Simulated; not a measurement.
# Cd2K2F8, PBE: a self-consistent calculation at fixed positions

Program: an electronic-structure code (development build), plane waves with its own PAW datasets. The cell is a known structure type with other elements put in, then strained and with its atoms displaced. It was generated, and needn't be a real material.

## Input

Lengths are in Å, energies in eV and positions fractional. Keys for the starting density, mixing and convergence are left out.

```yaml
crystal:
  lattice:
    - [0.108525, 6.047873, 0.037747]
    - [5.927671, 0.108525, -0.039711]
    - [3.055622, 3.042532, -5.651833]
  atoms:
    - { symbol: Cd, position: [0.516912, 0.996317, 0.976447] }
    - { symbol: Cd, position: [0.999216, 0.538688, 0.979539] }
    - { symbol: K, position: [0.285552, 0.26212, 0.490299] }
    - { symbol: K, position: [0.707663, 0.783946, 0.534153] }
    - { symbol: F, position: [0.782753, 0.257443, 0.738827] }
    - { symbol: F, position: [0.307648, 0.457578, 0.745158] }
    - { symbol: F, position: [0.516476, 0.016846, 0.728748] }
    - { symbol: F, position: [0.927092, 0.773015, 0.768652] }
    - { symbol: F, position: [0.756808, 0.519466, 0.224523] }
    - { symbol: F, position: [0.224094, 0.707634, 0.230446] }
    - { symbol: F, position: [0.039942, 0.231525, 0.205472] }
    - { symbol: F, position: [0.580312, 0.057764, 0.216835] }
kpoints:
  mp_grid: { grid: [4, 4, 3], shift: [0.5, 0.0, 0.5] }
magnetization:
  spin_polarized: false
scf:
  occupations: { method: fermi_dirac }
  lower_state_search: "off"
hamiltonian:
  pseudopotentials: { kind: paw }
  xc: pbe
basis:
  ecutwfc: 420
```

## Result

- Free energy: -26047.6818 eV per cell, -2170.6402 eV per atom (its zero depends on the PAW datasets)
- Energy extrapolated to zero smearing: -26047.5496 eV per cell
- Valence electrons: 114
- k-points at the start of the run: 24
- Spin: not polarised

Electrons near each atom are the smooth valence density's integral over a sphere (radii in Å: Cd 1.40, K 1.40, F 0.96). The spheres may overlap, only waves up to 11 Å⁻¹ are summed, and the values aren't ionic charges.

| Atom | Electrons |
|---|---|
| Cd 1 | 19.86 |
| Cd 2 | 20.31 |
| K 3 | 7.85 |
| K 4 | 7.91 |
| F 5 | 6.74 |
| F 6 | 6.65 |
| F 7 | 6.88 |
| F 8 | 6.82 |
| F 9 | 6.87 |
| F 10 | 6.66 |
| F 11 | 6.68 |
| F 12 | 6.66 |

Long-wave Fourier components of the smooth valence density, as its integral over the cell times exp(-iG·r), in electrons:

| h k l | d, Å | Re | Im |
|---|---|---|---|
| 0 0 1 | 5.650 | 24.0 | 6.20 |
| 1 0 0 | 5.359 | -3.08 | 7.28 |
| 1 0 1 | 5.301 | 1.37 | -1.55 |
| 0 1 1 | 5.277 | -2.17 | 7.49 |
| 0 1 0 | 5.218 | 0.97 | 0.07 |
| 1 1 1 | 4.310 | -36.1 | -4.02 |
| 1 -1 0 | 4.156 | -33.7 | 2.33 |
| 1 1 2 | 3.428 | -41.6 | -6.08 |
| 1 1 0 | 3.426 | -40.9 | 12.5 |
| 1 -1 -1 | 3.378 | -37.5 | -4.31 |
| 1 -1 1 | 3.319 | -37.9 | -2.23 |
| 1 0 -1 | 3.216 | 8.27 | 5.51 |
| 0 1 2 | 3.199 | -0.93 | 4.65 |
| 1 0 2 | 3.178 | 1.03 | -2.07 |

This state isn't known to be the ground state.
